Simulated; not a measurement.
# F6FeSn, PBE: a self-consistent calculation at fixed positions

Program: an electronic-structure code (development build), plane waves with its own PAW datasets. The cell matches entry 1537432 of the Crystallography Open Database, at 0.997 times its volume per atom.

## Input

Lengths are in Å, energies in eV and positions fractional. Keys for the starting density, mixing and convergence are left out.

```yaml
crystal:
  lattice:
    - [5.263982, 0.0, 0.0]
    - [-2.631991, 4.558748, 0.0]
    - [-2.631991, 1.519583, 4.682317]
  atoms:
    - { symbol: F, position: [0.421, 0.981, 0.249] }
    - { symbol: F, position: [0.019, 0.191, 0.249] }
    - { symbol: F, position: [0.809, 0.579, 0.249] }
    - { symbol: F, position: [0.579, 0.019, 0.751] }
    - { symbol: F, position: [0.981, 0.809, 0.751] }
    - { symbol: F, position: [0.191, 0.421, 0.751] }
    - { symbol: Fe, position: [0.5, 0.5, 0.5] }
    - { symbol: Sn, position: [0.0, 0.0, 0.0] }
kpoints:
  mp_grid: { grid: [4, 4, 4], shift: [0.0, 0.0, 0.0] }
magnetization:
  spin_polarized: false
scf:
  occupations: { method: fermi_dirac }
  lower_state_search: "off"
hamiltonian:
  pseudopotentials: { kind: paw }
  xc: pbe
basis:
  ecutwfc: 420
```

## Result

- Free energy: -15351.8133 eV per cell, -1918.9767 eV per atom (its zero depends on the PAW datasets)
- Energy extrapolated to zero smearing: -15351.6669 eV per cell
- Valence electrons: 72
- k-points at the start of the run: 14
- Spin: not polarised

Electrons near each atom are the smooth valence density's integral over a sphere (radii in Å: F 0.96, Fe 1.40, Sn 1.40). The spheres may overlap, only waves up to 11 Å⁻¹ are summed, and the values aren't ionic charges.

| Atom | Electrons |
|---|---|
| F 1 | 6.67 |
| F 2 | 6.67 |
| F 3 | 6.67 |
| F 4 | 6.67 |
| F 5 | 6.67 |
| F 6 | 6.67 |
| Fe 7 | 14.56 |
| Sn 8 | 12.70 |

Long-wave Fourier components of the smooth valence density, as its integral over the cell times exp(-iG·r), in electrons:

| h k l | d, Å | Re | Im |
|---|---|---|---|
| 0 0 1 | 4.682 | -2.66 | 0.00 |
| 0 1 0 | 4.336 | 3.01 | 0.00 |
| 1 0 0 | 4.336 | 3.01 | 0.00 |
| 1 -1 -1 | 4.336 | 3.01 | 0.00 |
| 0 1 1 | 3.824 | 17.8 | 0.00 |
| 1 0 -1 | 3.824 | 17.8 | 0.00 |
| 1 -1 0 | 3.824 | 17.8 | 0.00 |
| 0 1 -1 | 2.782 | 21.9 | 0.00 |
| 1 0 1 | 2.782 | 21.9 | 0.00 |
| 1 -1 -2 | 2.782 | 21.9 | 0.00 |
| 1 1 0 | 2.632 | 4.26 | 0.00 |
| 1 -2 -1 | 2.632 | 4.26 | 0.00 |
| 2 -1 -1 | 2.632 | 4.26 | 0.00 |
| 0 1 2 | 2.392 | -7.84 | 0.00 |

This state isn't known to be the ground state.
